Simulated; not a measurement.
# Se8SnSr6, PBE: a self-consistent calculation at fixed positions

Program: an electronic-structure code (development build), plane waves with its own PAW datasets. The cell is a known structure type with other elements put in, at an estimated volume. It was generated, and needn't be a real material.

## Input

Lengths are in Å, energies in eV and positions fractional. Keys for the starting density, mixing and convergence are left out.

```yaml
crystal:
  lattice:
    - [7.346602, 0.0, 0.0]
    - [0.038472, 7.346501, 0.0]
    - [0.038472, 0.038269, 7.3464]
  atoms:
    - { symbol: Se, position: [0.37939, 0.12593, 0.74358] }
    - { symbol: Se, position: [0.74358, 0.37939, 0.12593] }
    - { symbol: Se, position: [0.12593, 0.74358, 0.37939] }
    - { symbol: Se, position: [0.62061, 0.87407, 0.25642] }
    - { symbol: Se, position: [0.25642, 0.62061, 0.87407] }
    - { symbol: Se, position: [0.87407, 0.25642, 0.62061] }
    - { symbol: Se, position: [0.24117, 0.24117, 0.24117] }
    - { symbol: Se, position: [0.75883, 0.75883, 0.75883] }
    - { symbol: Sn, position: [0.0, 0.0, 0.0] }
    - { symbol: Sr, position: [0.22509, 0.41632, 0.56109] }
    - { symbol: Sr, position: [0.56109, 0.22509, 0.41632] }
    - { symbol: Sr, position: [0.41632, 0.56109, 0.22509] }
    - { symbol: Sr, position: [0.77491, 0.58368, 0.43891] }
    - { symbol: Sr, position: [0.43891, 0.77491, 0.58368] }
    - { symbol: Sr, position: [0.58368, 0.43891, 0.77491] }
kpoints:
  mp_grid: { grid: [3, 3, 3], shift: [0.0, 0.0, 0.0] }
magnetization:
  spin_polarized: false
scf:
  occupations: { method: fermi_dirac }
  lower_state_search: "off"
hamiltonian:
  pseudopotentials: { kind: paw }
  xc: pbe
basis:
  ecutwfc: 420
```

## Result

- Free energy: -71046.7040 eV per cell, -4736.4469 eV per atom (its zero depends on the PAW datasets)
- Energy extrapolated to zero smearing: -71046.5268 eV per cell
- Valence electrons: 202
- k-points at the start of the run: 6
- Spin: not polarised

Electrons near each atom are the smooth valence density's integral over a sphere (radii in Å: Se 1.40, Sn 1.40, Sr 1.40). The spheres may overlap, only waves up to 11 Å⁻¹ are summed, and the values aren't ionic charges.

| Atom | Electrons |
|---|---|
| Se 1 | 15.13 |
| Se 2 | 15.13 |
| Se 3 | 15.13 |
| Se 4 | 15.13 |
| Se 5 | 15.13 |
| Se 6 | 15.13 |
| Se 7 | 15.13 |
| Se 8 | 15.13 |
| Sn 9 | 11.77 |
| Sr 10 | 8.43 |
| Sr 11 | 8.43 |
| Sr 12 | 8.43 |
| Sr 13 | 8.43 |
| Sr 14 | 8.43 |
| Sr 15 | 8.43 |

Long-wave Fourier components of the smooth valence density, as its integral over the cell times exp(-iG·r), in electrons:

| h k l | d, Å | Re | Im |
|---|---|---|---|
| 0 0 1 | 7.346 | -15.6 | 0.00 |
| 0 1 0 | 7.346 | -15.6 | 0.00 |
| 1 0 0 | 7.346 | -15.6 | 0.00 |
| 1 0 1 | 5.208 | 2.95 | 0.00 |
| 0 1 1 | 5.208 | 2.95 | 0.00 |
| 1 1 0 | 5.208 | 2.95 | 0.00 |
| 1 0 -1 | 5.181 | 6.11 | 0.00 |
| 0 1 -1 | 5.181 | 6.11 | 0.00 |
| 1 -1 0 | 5.181 | 6.11 | 0.00 |
| 1 1 1 | 4.264 | 17.7 | 0.00 |
| 1 1 -1 | 4.234 | 16.1 | 0.00 |
| 1 -1 1 | 4.234 | 16.1 | 0.00 |
| 1 -1 -1 | 4.234 | 16.1 | 0.00 |
| 0 0 2 | 3.673 | -35.6 | 0.00 |

This state isn't known to be the ground state.
